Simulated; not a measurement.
# HTb4O5, PBE +U: a self-consistent calculation at fixed positions

Program: an electronic-structure code (development build), plane waves with its own PAW datasets. The cell is a known structure type with other elements put in, at an estimated volume. It was generated, and needn't be a real material.

## Input

Lengths are in Å, energies in eV and positions fractional. Keys for the starting density, mixing and convergence are left out.

```yaml
crystal:
  lattice:
    - [0.0, 0.0, 4.78516501]
    - [3.90583049, -3.90583049, 2.392582]
    - [3.90583049, 3.90583049, -2.392582]
  atoms:
    - { symbol: H, position: [0.0, 0.0, 0.0], spin: 0.0 }
    - { symbol: Tb, position: [0.40318, 0.79487, 0.60123], spin: 6.0 }
    - { symbol: Tb, position: [0.19805, 0.39877, 0.79487], spin: 6.0 }
    - { symbol: Tb, position: [0.59682, 0.20513, 0.39877], spin: 6.0 }
    - { symbol: Tb, position: [0.80195, 0.60123, 0.20513], spin: 6.0 }
    - { symbol: O, position: [0.5, 0.0, 0.0], spin: 0.0 }
    - { symbol: O, position: [0.08289, 0.17642, 0.3422], spin: 0.0 }
    - { symbol: O, position: [0.25931, 0.6578, 0.17642], spin: 0.0 }
    - { symbol: O, position: [0.91711, 0.82358, 0.6578], spin: 0.0 }
    - { symbol: O, position: [0.74069, 0.3422, 0.82358], spin: 0.0 }
kpoints:
  mp_grid: { grid: [5, 3, 3], shift: [0.0, 0.0, 0.0] }
magnetization:
  spin_polarized: true
scf:
  occupations: { method: fermi_dirac }
hamiltonian:
  pseudopotentials: { kind: paw }
  xc: pbe
  hubbard: { projectors: atomic, sites: [{ species: Tb, l: f, u_eff: 5.89 }] }
basis:
  ecutwfc: 420
```

## Result

- Free energy: -42635.2873 eV per cell, -4263.5287 eV per atom (its zero depends on the PAW datasets)
- Energy extrapolated to zero smearing: -42635.2414 eV per cell
- Valence electrons: 107
- k-points at the start of the run: 23
- Spin: collinear
- Total spin moment of the cell: about 25.7 μB

Electrons near each atom are the smooth valence density's integral over a sphere (radii in Å: H 0.66, Tb 1.40, O 0.95). The spheres may overlap, only waves up to 11 Å⁻¹ are summed, and the values aren't ionic charges. The spin moments are the program's own, from other spheres that don't overlap.

| Atom | Electrons | Spin moment, μB |
|---|---|---|
| H 1 | 0.42 | 0.46 |
| Tb 2 | 16.73 | 6.02 |
| Tb 3 | 16.73 | 6.02 |
| Tb 4 | 16.73 | 6.02 |
| Tb 5 | 16.73 | 6.02 |
| O 6 | 5.57 | -0.02 |
| O 7 | 5.58 | -0.04 |
| O 8 | 5.58 | -0.04 |
| O 9 | 5.58 | -0.04 |
| O 10 | 5.58 | -0.04 |

Long-wave Fourier components of the smooth valence density, as its integral over the cell times exp(-iG·r), in electrons:

| h k l | d, Å | Re | Im |
|---|---|---|---|
| 0 0 1 | 5.524 | -11.3 | 0.00 |
| 0 1 0 | 5.524 | -11.3 | 0.00 |
| 1 1 0 | 4.080 | -9.97 | 0.00 |
| 1 0 0 | 4.080 | -9.97 | 0.00 |
| 1 0 -1 | 4.080 | -9.97 | 0.00 |
| 1 1 -1 | 4.080 | -9.97 | 0.00 |
| 0 1 1 | 3.906 | -11.1 | 0.00 |
| 0 1 -1 | 3.906 | -11.1 | 0.00 |
| 1 2 0 | 2.822 | 24.3 | 0.00 |
| 1 0 1 | 2.822 | 24.3 | 0.00 |
| 1 0 -2 | 2.822 | -13.9 | 0.00 |
| 1 1 1 | 2.822 | -13.9 | 0.00 |
| 1 1 -2 | 2.822 | 24.3 | 0.00 |
| 1 2 -1 | 2.822 | -13.9 | 0.00 |

This state isn't known to be the ground state. An open f shell has many self-consistent states, and a run often ends in a higher one.
